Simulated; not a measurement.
# Ca2AlF10, RPBE: a self-consistent calculation at fixed positions

Program: an electronic-structure code (development build), plane waves with its own PAW datasets. The cell is a crystal's, with a point defect. It was generated, and needn't be a real material.

## Input

Lengths are in Å, energies in eV and positions fractional. Keys for the starting density, mixing and convergence are left out.

```yaml
crystal:
  lattice:
    - [4.359237, 3.169749, 0.015686]
    - [4.374615, -3.190956, 0.026108]
    - [3.08633, 0.003414, -6.689513]
  atoms:
    - { symbol: Ca, position: [0.52158, 0.464171, 0.742095] }
    - { symbol: Ca, position: [0.445944, 0.546456, 0.250494] }
    - { symbol: Al, position: [0.00202, 0.008569, 0.988327] }
    - { symbol: F, position: [0.93713, 0.036638, 0.757573] }
    - { symbol: F, position: [0.075668, 0.938151, 0.267905] }
    - { symbol: F, position: [0.711384, 0.292284, 0.021595] }
    - { symbol: F, position: [0.69525, 0.257155, 0.477235] }
    - { symbol: F, position: [0.270846, 0.695738, 0.98151] }
    - { symbol: F, position: [0.307249, 0.726261, 0.518353] }
    - { symbol: F, position: [0.751973, 0.788757, 0.118676] }
    - { symbol: F, position: [0.226469, 0.254134, 0.374984] }
    - { symbol: F, position: [0.258934, 0.22579, 0.847536] }
    - { symbol: F, position: [0.806772, 0.755362, 0.624019] }
kpoints:
  mp_grid: { grid: [4, 4, 3], shift: [0.0, 0.0, 0.0] }
magnetization:
  spin_polarized: false
scf:
  occupations: { method: fermi_dirac }
  lower_state_search: "off"
hamiltonian:
  pseudopotentials: { kind: paw }
  xc: rpbe
basis:
  ecutwfc: 420
```

## Result

- Free energy: -12292.8707 eV per cell, -945.6054 eV per atom (its zero depends on the PAW datasets)
- Energy extrapolated to zero smearing: -12292.5603 eV per cell
- Valence electrons: 93
- k-points at the start of the run: 26
- Spin: not polarised

Electrons near each atom are the smooth valence density's integral over a sphere (radii in Å: Ca 1.40, Al 1.40, F 0.96). The spheres may overlap, only waves up to 11 Å⁻¹ are summed, and the values aren't ionic charges.

| Atom | Electrons |
|---|---|
| Ca 1 | 8.70 |
| Ca 2 | 8.70 |
| Al 3 | 3.65 |
| F 4 | 6.65 |
| F 5 | 6.55 |
| F 6 | 6.77 |
| F 7 | 6.51 |
| F 8 | 6.78 |
| F 9 | 6.56 |
| F 10 | 6.72 |
| F 11 | 6.51 |
| F 12 | 6.77 |
| F 13 | 6.44 |

Long-wave Fourier components of the smooth valence density, as its integral over the cell times exp(-iG·r), in electrons:

| h k l | d, Å | Re | Im |
|---|---|---|---|
| 0 0 1 | 6.704 | 0.35 | 0.75 |
| 0 1 0 | 4.980 | -3.60 | 1.03 |
| 1 0 0 | 4.952 | -5.62 | -2.45 |
| 0 1 1 | 4.605 | 5.16 | 0.78 |
| 1 0 1 | 4.598 | -3.83 | 2.24 |
| 1 1 1 | 4.286 | -1.21 | -0.55 |
| 1 1 0 | 3.974 | 26.8 | 5.57 |
| 0 1 -1 | 3.581 | -4.58 | 0.26 |
| 1 0 -1 | 3.564 | 4.45 | 0.74 |
| 0 0 2 | 3.352 | -2.12 | 1.17 |
| 1 1 2 | 3.332 | 4.26 | 1.60 |
| 1 0 2 | 3.189 | 18.5 | 4.61 |
| 0 1 2 | 3.186 | 18.4 | 2.68 |
| 1 -1 0 | 3.180 | 20.7 | 0.24 |

This state isn't known to be the ground state.
